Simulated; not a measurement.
# Y2As4Ag2, r2SCAN: a self-consistent calculation at fixed positions

Program: an electronic-structure code (development build), plane waves with its own PAW datasets. The cell is a known structure type with other elements put in, at an estimated volume, with no exact symmetry. It was generated, and needn't be a real material.

## Input

Lengths are in Å, energies in eV and positions fractional. Keys for the starting density, mixing and convergence are left out.

```yaml
crystal:
  lattice:
    - [3.97817671, 0.00364183, -0.0013562]
    - [0.00364183, 3.97945707, -0.00348912]
    - [-0.00344563, -0.00886843, 10.12646024]
  atoms:
    - { symbol: "Y", position: [0.242652, 0.301224, 0.244729] }
    - { symbol: "Y", position: [0.802644, 0.682582, 0.776608] }
    - { symbol: As, position: [0.846926, 0.249861, 0.994218] }
    - { symbol: As, position: [0.254664, 0.736996, 0.013333] }
    - { symbol: As, position: [0.801962, 0.763885, 0.339485] }
    - { symbol: As, position: [0.200233, 0.26115, 0.65713] }
    - { symbol: Ag, position: [0.696095, 0.256277, 0.505174] }
    - { symbol: Ag, position: [0.210165, 0.734485, 0.520728] }
kpoints:
  mp_grid: { grid: [5, 5, 2], shift: [0.0, 0.0, 0.5] }
magnetization:
  spin_polarized: false
scf:
  occupations: { method: fermi_dirac, width: 0.0582 }
  lower_state_search: "off"
hamiltonian:
  pseudopotentials: { kind: paw }
  xc: r2scan
basis:
  ecutwfc: 500
```

## Result

- Free energy: -42390.6085 eV per cell, -5298.8261 eV per atom (its zero depends on the PAW datasets)
- Energy extrapolated to zero smearing: -42390.6019 eV per cell
- Valence electrons: 120
- k-points at the start of the run: 25
- Spin: not polarised

Electrons near each atom are the smooth valence density's integral over a sphere (radii in Å: Y 1.40, As 1.40, Ag 1.40). The spheres may overlap, only waves up to 11 Å⁻¹ are summed, and the values aren't ionic charges.

| Atom | Electrons |
|---|---|
| Y 1 | 8.87 |
| Y 2 | 8.93 |
| As 3 | 14.10 |
| As 4 | 14.08 |
| As 5 | 14.39 |
| As 6 | 14.61 |
| Ag 7 | 18.41 |
| Ag 8 | 18.52 |

Long-wave Fourier components of the smooth valence density, as its integral over the cell times exp(-iG·r), in electrons:

| h k l | d, Å | Re | Im |
|---|---|---|---|
| 0 0 1 | 10.126 | -21.2 | 1.97 |
| 0 0 2 | 5.063 | 30.9 | -4.53 |
| 0 1 0 | 3.979 | -7.87 | -0.35 |
| 1 0 0 | 3.978 | 15.1 | -2.87 |
| 0 1 -1 | 3.706 | -6.89 | 3.32 |
| 1 0 -1 | 3.704 | -2.08 | -2.92 |
| 1 0 1 | 3.702 | 9.81 | 1.47 |
| 0 1 1 | 3.701 | 7.76 | -1.15 |
| 0 0 3 | 3.376 | 13.0 | 6.46 |
| 0 1 -2 | 3.131 | 17.1 | -1.91 |
| 1 0 -2 | 3.129 | 24.4 | -1.95 |
| 1 0 2 | 3.127 | -25.1 | -0.91 |
| 0 1 2 | 3.126 | -14.7 | 0.82 |
| 1 1 0 | 2.816 | 12.7 | 5.08 |

This state isn't known to be the ground state.
